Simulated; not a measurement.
# O6H6Y2, PBE: a self-consistent calculation at fixed positions

Program: an electronic-structure code (development build), plane waves with its own PAW datasets. The cell comes from a database entry, at a slightly scaled volume.

## Input

Lengths are in Å, energies in eV and positions fractional. Keys for the starting density, mixing and convergence are left out.

```yaml
crystal:
  lattice:
    - [6.35177, 0.0, 0.0]
    - [-3.175885, 5.500799, 0.0]
    - [0.0, 0.0, 3.59538]
  atoms:
    - { symbol: O, position: [0.3958, 0.3116, 0.25] }
    - { symbol: O, position: [0.0842, 0.3958, 0.75] }
    - { symbol: O, position: [0.6884, 0.0842, 0.25] }
    - { symbol: O, position: [0.6042, 0.6884, 0.75] }
    - { symbol: O, position: [0.9158, 0.6042, 0.25] }
    - { symbol: O, position: [0.3116, 0.9158, 0.75] }
    - { symbol: H, position: [0.258456, 0.143656, 0.25] }
    - { symbol: H, position: [0.1148, 0.258456, 0.75] }
    - { symbol: H, position: [0.856344, 0.1148, 0.25] }
    - { symbol: H, position: [0.741544, 0.856344, 0.75] }
    - { symbol: H, position: [0.8852, 0.741544, 0.25] }
    - { symbol: H, position: [0.143656, 0.8852, 0.75] }
    - { symbol: "Y", position: [0.33333, 0.66667, 0.25] }
    - { symbol: "Y", position: [0.66666, 0.33333, 0.75] }
kpoints:
  mp_grid: { grid: [3, 3, 5], shift: [0.0, 0.0, 0.0] }
magnetization:
  spin_polarized: false
scf:
  occupations: { method: fermi_dirac }
  lower_state_search: "off"
hamiltonian:
  pseudopotentials: { kind: paw }
  xc: pbe
basis:
  ecutwfc: 420
```

## Result

- Free energy: -11209.3741 eV per cell, -800.6696 eV per atom (its zero depends on the PAW datasets)
- Energy extrapolated to zero smearing: -11209.3741 eV per cell
- Valence electrons: 64
- k-points at the start of the run: 9
- Spin: not polarised

Electrons near each atom are the smooth valence density's integral over a sphere (radii in Å: O 0.95, H 0.66, Y 1.40). The spheres may overlap, only waves up to 11 Å⁻¹ are summed, and the values aren't ionic charges.

| Atom | Electrons |
|---|---|
| O 1 | 5.84 |
| O 2 | 5.84 |
| O 3 | 5.84 |
| O 4 | 5.84 |
| O 5 | 5.84 |
| O 6 | 5.84 |
| H 7 | 1.02 |
| H 8 | 1.02 |
| H 9 | 1.02 |
| H 10 | 1.02 |
| H 11 | 1.02 |
| H 12 | 1.02 |
| Y 13 | 8.78 |
| Y 14 | 8.78 |

Long-wave Fourier components of the smooth valence density, as its integral over the cell times exp(-iG·r), in electrons:

| h k l | d, Å | Re | Im |
|---|---|---|---|
| 0 1 0 | 5.501 | -9.88 | 0.00 |
| 1 0 0 | 5.501 | -9.88 | 0.00 |
| 1 -1 0 | 5.501 | -9.88 | 0.00 |
| 1 1 0 | 3.176 | -0.05 | 0.00 |
| 1 -2 0 | 3.176 | -0.05 | 0.00 |
| 2 -1 0 | 3.176 | -0.05 | 0.00 |
| 0 1 1 | 3.010 | 1.16 | 0.00 |
| 0 1 -1 | 3.010 | -1.16 | 0.00 |
| 1 0 1 | 3.010 | -1.16 | 0.00 |
| 1 0 -1 | 3.010 | 1.16 | 0.00 |
| 1 -1 1 | 3.010 | 1.16 | 0.00 |
| 1 -1 -1 | 3.010 | -1.16 | 0.00 |
| 0 2 0 | 2.750 | -5.73 | 0.00 |
| 2 0 0 | 2.750 | -5.73 | 0.00 |

This state isn't known to be the ground state.
